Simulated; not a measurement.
# O2Bi2Ti2, a composed functional: a self-consistent calculation at fixed positions

Program: an electronic-structure code (development build), plane waves with its own PAW datasets. The cell is a known structure type with other elements put in, then strained and with its atoms displaced. It was generated, and needn't be a real material.

## Input

Lengths are in Å, energies in eV and positions fractional. Keys for the starting density, mixing and convergence are left out.

```yaml
crystal:
  lattice:
    - [3.763192, -0.101108, 0.026055]
    - [-0.089758, 3.591625, -0.033424]
    - [0.055366, -0.080006, 8.052372]
  atoms:
    - { symbol: O, position: [0.735077, 0.762563, 0.933914], spin: 0.0 }
    - { symbol: O, position: [0.245181, 0.251141, 0.054575], spin: 0.0 }
    - { symbol: Bi, position: [0.244642, 0.229979, 0.670687], spin: 0.0 }
    - { symbol: Bi, position: [0.766489, 0.747458, 0.331653], spin: 0.0 }
    - { symbol: Ti, position: [0.285957, 0.742742, 0.873701], spin: 1.0 }
    - { symbol: Ti, position: [0.744757, 0.240316, 0.118991], spin: 1.0 }
kpoints:
  mp_grid: { grid: [3, 3, 1], shift: [0, 0, 0] }
magnetization:
  spin_polarized: true
scf:
  occupations: { method: fermi_dirac, width: 0.1384 }
hamiltonian:
  pseudopotentials: { kind: paw }
  xc:
    exchange: pbe
    correlation: pbe
    exx: [{ coeff: 0.228, omega: 0.521 }, { coeff: 0.124 }]
basis:
  ecutwfc: 420
```

## Result

The hybrid ran on the mesh above. Its free energy and density were then corrected to a 5×5×3 mesh, by adding the change that a PBE run showed between the two meshes.

- Free energy: -30929.8148 eV per cell, -5154.9691 eV per atom (its zero depends on the PAW datasets)
- Valence electrons: 66
- k-points at the start of the run: 5
- Spin: collinear
- Total spin moment of the cell: about -0.6 μB

Electrons near each atom are the smooth valence density's integral over a sphere (radii in Å: O 0.95, Bi 1.40, Ti 1.40). The spheres may overlap, only waves up to 11 Å⁻¹ are summed, and the values aren't ionic charges. The spin moments are the program's own, from other spheres that don't overlap.

| Atom | Electrons | Spin moment, μB |
|---|---|---|
| O 1 | 5.80 | -0.01 |
| O 2 | 5.76 | -0.01 |
| Bi 3 | 13.15 | -0.04 |
| Bi 4 | 13.08 | -0.05 |
| Ti 5 | 11.79 | -0.05 |
| Ti 6 | 11.45 | -0.16 |

Long-wave Fourier components of the smooth valence density, as its integral over the cell times exp(-iG·r), in electrons:

| h k l | d, Å | Re | Im |
|---|---|---|---|
| 0 0 1 | 8.051 | 13.2 | 0.87 |
| 0 0 2 | 4.025 | -3.08 | 0.70 |
| 1 0 0 | 3.759 | -1.18 | 0.11 |
| 0 1 0 | 3.587 | 1.50 | 0.09 |
| 1 0 1 | 3.423 | 20.9 | -1.76 |
| 1 0 -1 | 3.389 | -25.4 | 2.03 |
| 0 1 -1 | 3.300 | -0.88 | -1.18 |
| 0 1 1 | 3.254 | 0.74 | 0.15 |
| 1 0 2 | 2.766 | -5.29 | -0.88 |
| 1 0 -2 | 2.730 | 3.80 | 1.66 |
| 0 1 -2 | 2.703 | 30.4 | 0.38 |
| 0 0 3 | 2.684 | 8.30 | -0.55 |
| 1 -1 0 | 2.665 | 9.04 | 1.40 |
| 0 1 2 | 2.654 | -30.1 | -2.09 |

This state isn't known to be the ground state.
